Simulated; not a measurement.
# Se2Na2Cu2, PBE: a self-consistent calculation at fixed positions

Program: an electronic-structure code (development build), plane waves with its own PAW datasets. The cell is strained, with displaced atoms. It was generated, and needn't be a real material.

## Input

Lengths are in Å, energies in eV and positions fractional. Keys for the starting density, mixing and convergence are left out.

```yaml
crystal:
  lattice:
    - [4.098264, 0.028193, 0.108756]
    - [0.028193, 4.046604, -0.048499]
    - [0.180907, -0.080674, 6.928919]
  atoms:
    - { symbol: Se, position: [0.323032, 0.276398, 0.732808] }
    - { symbol: Se, position: [0.753491, 0.795679, 0.248971] }
    - { symbol: Na, position: [0.203103, 0.244874, 0.122301] }
    - { symbol: Na, position: [0.721457, 0.728681, 0.882095] }
    - { symbol: Cu, position: [0.779325, 0.263799, 0.50498] }
    - { symbol: Cu, position: [0.29513, 0.701141, 0.515737] }
kpoints:
  mp_grid: { grid: [5, 5, 3], shift: [0.0, 0.5, 0.0] }
magnetization:
  spin_polarized: false
scf:
  occupations: { method: fermi_dirac }
  lower_state_search: "off"
hamiltonian:
  pseudopotentials: { kind: paw }
  xc: pbe
basis:
  ecutwfc: 420
```

## Result

- Free energy: -27164.1106 eV per cell, -4527.3518 eV per atom (its zero depends on the PAW datasets)
- Energy extrapolated to zero smearing: -27164.1095 eV per cell
- Valence electrons: 88
- k-points at the start of the run: 38
- Spin: not polarised

Electrons near each atom are the smooth valence density's integral over a sphere (radii in Å: Se 1.40, Na 1.40, Cu 1.40). The spheres may overlap, only waves up to 11 Å⁻¹ are summed, and the values aren't ionic charges.

| Atom | Electrons |
|---|---|
| Se 1 | 15.15 |
| Se 2 | 15.06 |
| Na 3 | 8.35 |
| Na 4 | 8.41 |
| Cu 5 | 18.41 |
| Cu 6 | 18.43 |

Long-wave Fourier components of the smooth valence density, as the integral over the cell of the density times exp(-iG·r), in electrons:

| h k l | d, Å | Re | Im |
|---|---|---|---|
| 0 0 1 | 6.920 | -25.2 | 2.04 |
| 1 0 0 | 4.094 | -6.16 | 1.94 |
| 0 1 0 | 4.045 | -5.58 | -1.09 |
| 1 0 1 | 3.608 | 17.1 | -7.19 |
| 0 1 -1 | 3.530 | -6.94 | 8.89 |
| 0 0 2 | 3.460 | 7.78 | -6.79 |
| 0 1 1 | 3.456 | 18.2 | -4.46 |
| 1 0 -1 | 3.445 | -11.5 | 9.15 |
| 1 1 0 | 2.899 | -3.06 | 1.88 |
| 1 -1 0 | 2.856 | 7.07 | 11.0 |
| 1 0 2 | 2.714 | -13.0 | -1.78 |
| 1 1 1 | 2.693 | -37.9 | 3.24 |
| 1 -1 1 | 2.692 | 39.0 | -8.96 |
| 0 1 -2 | 2.662 | 6.10 | -0.56 |

This state isn't known to be the ground state.
